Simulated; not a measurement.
# Rh2Ga6Y2, PBEsol: a self-consistent calculation at fixed positions

Program: an electronic-structure code (development build), plane waves with its own PAW datasets. The cell is a known structure type with other elements put in, at an estimated volume. It was generated, and needn't be a real material.

## Input

Lengths are in Å, energies in eV and positions fractional. Keys for the starting density, mixing and convergence are left out.

```yaml
crystal:
  lattice:
    - [-4.172689, 0.0, 0.0]
    - [0.0, -4.107133, 0.0]
    - [0.0, 2.053566, 10.90414]
  atoms:
    - { symbol: Rh, position: [0.5, 0.6141, 0.2282] }
    - { symbol: Ga, position: [0.0, 0.5621, 0.1242] }
    - { symbol: "Y", position: [0.0, 0.1664, 0.3328] }
    - { symbol: Ga, position: [0.5, 0.0585, 0.117] }
    - { symbol: Ga, position: [0.5, 0.2855, 0.571] }
    - { symbol: Rh, position: [0.5, 0.3935, 0.787] }
    - { symbol: Ga, position: [0.5, 0.724, 0.448] }
    - { symbol: "Y", position: [0.0, 0.8275, 0.655] }
    - { symbol: Ga, position: [0.0, 0.4457, 0.8914] }
    - { symbol: Ga, position: [0.5, 0.9398, 0.8796] }
kpoints:
  mp_grid: { grid: [4, 5, 2], shift: [0.0, 0.5, 0.5] }
magnetization:
  spin_polarized: false
scf:
  occupations: { method: fermi_dirac }
  lower_state_search: "off"
hamiltonian:
  pseudopotentials: { kind: paw }
  xc: pbesol
basis:
  ecutwfc: 420
```

## Result

- Free energy: -42732.1483 eV per cell, -4273.2148 eV per atom (its zero depends on the PAW datasets)
- Energy extrapolated to zero smearing: -42732.0612 eV per cell
- Valence electrons: 134
- k-points at the start of the run: 15
- Spin: not polarised

Electrons near each atom are the smooth valence density's integral over a sphere (radii in Å: Rh 1.40, Ga 1.40, Y 1.40). The spheres may overlap, only waves up to 11 Å⁻¹ are summed, and the values aren't ionic charges.

| Atom | Electrons |
|---|---|
| Rh 1 | 16.70 |
| Ga 2 | 12.31 |
| Y 3 | 8.90 |
| Ga 4 | 12.28 |
| Ga 5 | 12.39 |
| Rh 6 | 16.75 |
| Ga 7 | 12.37 |
| Y 8 | 8.88 |
| Ga 9 | 12.28 |
| Ga 10 | 12.41 |

Long-wave Fourier components of the smooth valence density, as its integral over the cell times exp(-iG·r), in electrons:

| h k l | d, Å | Re | Im |
|---|---|---|---|
| 0 0 1 | 10.904 | 9.03 | -0.03 |
| 0 0 2 | 5.452 | -14.0 | -0.12 |
| 1 0 0 | 4.173 | -33.6 | 0.00 |
| 0 1 0 | 4.036 | -17.6 | 1.32 |
| 0 1 -1 | 4.036 | -17.6 | -1.32 |
| 1 0 1 | 3.897 | 7.33 | -2.12 |
| 1 0 -1 | 3.897 | 7.33 | 2.12 |
| 0 0 3 | 3.635 | -31.9 | 6.06 |
| 0 1 1 | 3.576 | 9.85 | -1.75 |
| 0 1 -2 | 3.576 | 9.85 | 1.76 |
| 1 0 2 | 3.314 | 3.37 | -1.06 |
| 1 0 -2 | 3.314 | 3.37 | 1.06 |
| 0 1 2 | 2.990 | 10.6 | -0.33 |
| 0 1 -3 | 2.990 | 10.6 | 0.33 |

This state isn't known to be the ground state.
